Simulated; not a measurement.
# K4Ge2As4, PBE: a self-consistent calculation at fixed positions

Program: an electronic-structure code (development build), plane waves with its own PAW datasets. The cell matches entry 1008520 of the Crystallography Open Database, at 1.018 times its volume per atom.

## Input

Lengths are in Å, energies in eV and positions fractional. Keys for the starting density, mixing and convergence are left out.

```yaml
crystal:
  lattice:
    - [0.0, 0.0, 6.587413]
    - [6.686003, -3.535151, 3.293706]
    - [6.686003, 3.535151, -3.293706]
  atoms:
    - { symbol: K, position: [0.337, 0.0186, 0.6926] }
    - { symbol: K, position: [0.663, 0.9814, 0.3074] }
    - { symbol: K, position: [0.163, 0.6926, 0.0186] }
    - { symbol: K, position: [0.837, 0.3074, 0.9814] }
    - { symbol: Ge, position: [0.25, 0.5, 0.5] }
    - { symbol: Ge, position: [0.75, 0.5, 0.5] }
    - { symbol: As, position: [0.3269, 0.7761, 0.4299] }
    - { symbol: As, position: [0.6731, 0.2239, 0.5701] }
    - { symbol: As, position: [0.1731, 0.4299, 0.7761] }
    - { symbol: As, position: [0.8269, 0.5701, 0.2239] }
kpoints:
  mp_grid: { grid: [4, 3, 3], shift: [0.0, 0.0, 0.0] }
magnetization:
  spin_polarized: false
scf:
  occupations: { method: fermi_dirac }
  lower_state_search: "off"
hamiltonian:
  pseudopotentials: { kind: paw }
  xc: pbe
basis:
  ecutwfc: 420
```

## Result

- Free energy: -34169.7018 eV per cell, -3416.9702 eV per atom (its zero depends on the PAW datasets)
- Energy extrapolated to zero smearing: -34169.6990 eV per cell
- Valence electrons: 124
- k-points at the start of the run: 14
- Spin: not polarised

Electrons near each atom are the smooth valence density's integral over a sphere (radii in Å: K 1.40, Ge 1.40, As 1.40). The spheres may overlap, only waves up to 11 Å⁻¹ are summed, and the values aren't ionic charges.

| Atom | Electrons |
|---|---|
| K 1 | 7.82 |
| K 2 | 7.82 |
| K 3 | 7.82 |
| K 4 | 7.82 |
| Ge 5 | 13.04 |
| Ge 6 | 13.04 |
| As 7 | 14.09 |
| As 8 | 14.09 |
| As 9 | 14.09 |
| As 10 | 14.09 |

Long-wave Fourier components of the smooth valence density, as its integral over the cell times exp(-iG·r), in electrons:

| h k l | d, Å | Re | Im |
|---|---|---|---|
| 0 1 1 | 6.686 | 33.2 | 0.00 |
| 0 0 1 | 6.250 | -35.7 | 0.00 |
| 0 1 0 | 6.250 | -35.7 | 0.00 |
| 1 0 -2 | 3.910 | -19.7 | 0.00 |
| 1 1 1 | 3.910 | -19.7 | 0.00 |
| 1 2 0 | 3.910 | 19.7 | 0.00 |
| 1 -1 -1 | 3.910 | 19.7 | 0.00 |
| 0 1 2 | 3.771 | -24.8 | 0.00 |
| 0 2 1 | 3.771 | -24.8 | 0.00 |
| 0 1 -1 | 3.535 | -14.8 | 0.00 |
| 0 2 2 | 3.343 | -35.7 | 0.00 |
| 2 1 -1 | 3.294 | 45.0 | 0.00 |
| 0 0 2 | 3.125 | 15.3 | 0.00 |
| 0 2 0 | 3.125 | 15.3 | 0.00 |

This state isn't known to be the ground state.
